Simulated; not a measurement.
# Nd2O3, PBE: a self-consistent calculation at fixed positions

Program: an electronic-structure code (development build), plane waves with its own PAW datasets. The cell is strained, with displaced atoms. It was generated, and needn't be a real material.

## Input

Lengths are in Å, energies in eV and positions fractional. Keys for the starting density, mixing and convergence are left out.

```yaml
crystal:
  lattice:
    - [3.896623, 0.084477, 0.043069]
    - [-1.875152, 3.400654, -0.074791]
    - [0.067408, -0.096245, 5.912362]
  atoms:
    - { symbol: Nd, position: [0.340521, 0.664413, 0.254799] }
    - { symbol: Nd, position: [0.657356, 0.320986, 0.753666] }
    - { symbol: O, position: [0.256209, 0.267936, 0.993076] }
    - { symbol: O, position: [0.739536, 0.978004, 0.005712] }
    - { symbol: O, position: [0.970315, 0.748527, 0.994992] }
kpoints:
  mp_grid: { grid: [5, 5, 3], shift: [0.5, 0.0, 0.5] }
magnetization:
  spin_polarized: false
scf:
  occupations: { method: fermi_dirac }
  lower_state_search: "off"
hamiltonian:
  pseudopotentials: { kind: paw }
  xc: pbe
basis:
  ecutwfc: 420
```

## Result

- Free energy: -16357.6514 eV per cell, -3271.5303 eV per atom (its zero depends on the PAW datasets)
- Energy extrapolated to zero smearing: -16357.2140 eV per cell
- Valence electrons: 46
- k-points at the start of the run: 38
- Spin: not polarised

Electrons near each atom are the smooth valence density's integral over a sphere (radii in Å: Nd 1.40, O 0.95). The spheres may overlap, only waves up to 11 Å⁻¹ are summed, and the values aren't ionic charges.

| Atom | Electrons |
|---|---|
| Nd 1 | 11.93 |
| Nd 2 | 12.02 |
| O 3 | 5.82 |
| O 4 | 5.80 |
| O 5 | 5.78 |

Long-wave Fourier components of the smooth valence density, as the integral over the cell of the density times exp(-iG·r), in electrons:

| h k l | d, Å | Re | Im |
|---|---|---|---|
| 0 0 1 | 5.909 | 16.6 | 0.23 |
| 1 0 0 | 3.453 | -4.32 | 0.73 |
| 0 1 0 | 3.439 | -3.24 | 0.25 |
| 1 -1 0 | 3.327 | -1.38 | 0.67 |
| 0 1 -1 | 3.015 | -8.11 | -0.11 |
| 1 0 1 | 2.987 | -7.01 | 1.07 |
| 1 0 -1 | 2.975 | 14.3 | 0.92 |
| 0 0 2 | 2.954 | 0.34 | 1.04 |
| 1 -1 1 | 2.944 | 16.8 | -0.16 |
| 0 1 1 | 2.931 | 15.0 | 0.56 |
| 1 -1 -1 | 2.856 | -5.94 | 0.30 |
| 0 1 -2 | 2.278 | 6.91 | 1.13 |
| 1 0 2 | 2.250 | 8.06 | 0.56 |
| 1 -1 2 | 2.249 | 8.58 | 0.24 |

This state isn't known to be the ground state. Spin polarisation was switched off, and a magnetic state may lie much lower.
